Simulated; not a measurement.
# Na4In2Sn2, LDA with spin-orbit coupling: a self-consistent calculation at fixed positions

Program: an electronic-structure code (development build), plane waves with its own PAW datasets. The cell is a known structure type with other elements put in, at an estimated volume. It was generated, and needn't be a real material.

## Input

Lengths are in Å, energies in eV and positions fractional. Keys for the starting density, mixing and convergence are left out.

```yaml
crystal:
  lattice:
    - [5.077657, 0.0, 0.0]
    - [-2.538828, 4.397383, 0.0]
    - [0.0, 0.0, 10.288614]
  atoms:
    - { symbol: Na, position: [0.3333, 0.6667, 0.4184] }
    - { symbol: Na, position: [0.6666, 0.3333, 0.9184] }
    - { symbol: Na, position: [0.3333, 0.6667, 0.0816] }
    - { symbol: Na, position: [0.6667, 0.3334, 0.5816] }
    - { symbol: In, position: [0.0, 0.0, 0.25] }
    - { symbol: In, position: [0.0, 0.0, 0.75] }
    - { symbol: Sn, position: [0.3333, 0.6667, 0.75] }
    - { symbol: Sn, position: [0.6666, 0.3333, 0.25] }
kpoints:
  mp_grid: { grid: [4, 4, 2], shift: [0.0, 0.0, 0.0] }
magnetization:
  noncollinear: true
  spin_orbit: true
scf:
  occupations: { method: gaussian, width: 0.2985 }
hamiltonian:
  pseudopotentials: { kind: paw_fr }
  xc: lda
basis:
  ecutwfc: 420
```

## Result

- Free energy: -28548.9954 eV per cell, -3568.6244 eV per atom (its zero depends on the PAW datasets)
- Energy extrapolated to zero smearing: -28548.8888 eV per cell
- Valence electrons: 90
- k-points at the start of the run: 20
- Spin: spinor wavefunctions, with every site's spin moment under 0.01 μB

Electrons near each atom are the smooth valence density's integral over a sphere (radii in Å: Na 1.40, In 1.40, Sn 1.40). The spheres may overlap, only waves up to 11 Å⁻¹ are summed, and the values aren't ionic charges.

| Atom | Electrons |
|---|---|
| Na 1 | 8.26 |
| Na 2 | 8.26 |
| Na 3 | 8.26 |
| Na 4 | 8.26 |
| In 5 | 11.48 |
| In 6 | 11.48 |
| Sn 7 | 12.30 |
| Sn 8 | 12.30 |

Long-wave Fourier components of the smooth valence density, as its integral over the cell times exp(-iG·r), in electrons:

| h k l | d, Å | Re | Im |
|---|---|---|---|
| 0 0 2 | 5.144 | -27.7 | 0.00 |
| 0 1 0 | 4.397 | -6.05 | 0.00 |
| 1 0 0 | 4.397 | -6.06 | -0.01 |
| 1 -1 0 | 4.397 | -6.06 | -0.01 |
| 0 1 1 | 4.043 | -5.08 | 0.00 |
| 0 1 -1 | 4.043 | 5.09 | 0.00 |
| 1 0 1 | 4.043 | 5.08 | 0.00 |
| 1 0 -1 | 4.043 | -5.08 | -0.01 |
| 1 -1 1 | 4.043 | -5.08 | 0.00 |
| 1 -1 -1 | 4.043 | 5.08 | 0.00 |
| 0 1 2 | 3.343 | -14.7 | 0.00 |
| 0 1 -2 | 3.343 | -14.7 | 0.00 |
| 1 0 2 | 3.343 | -14.7 | 0.00 |
| 1 0 -2 | 3.343 | -14.7 | 0.00 |

This state isn't known to be the ground state.
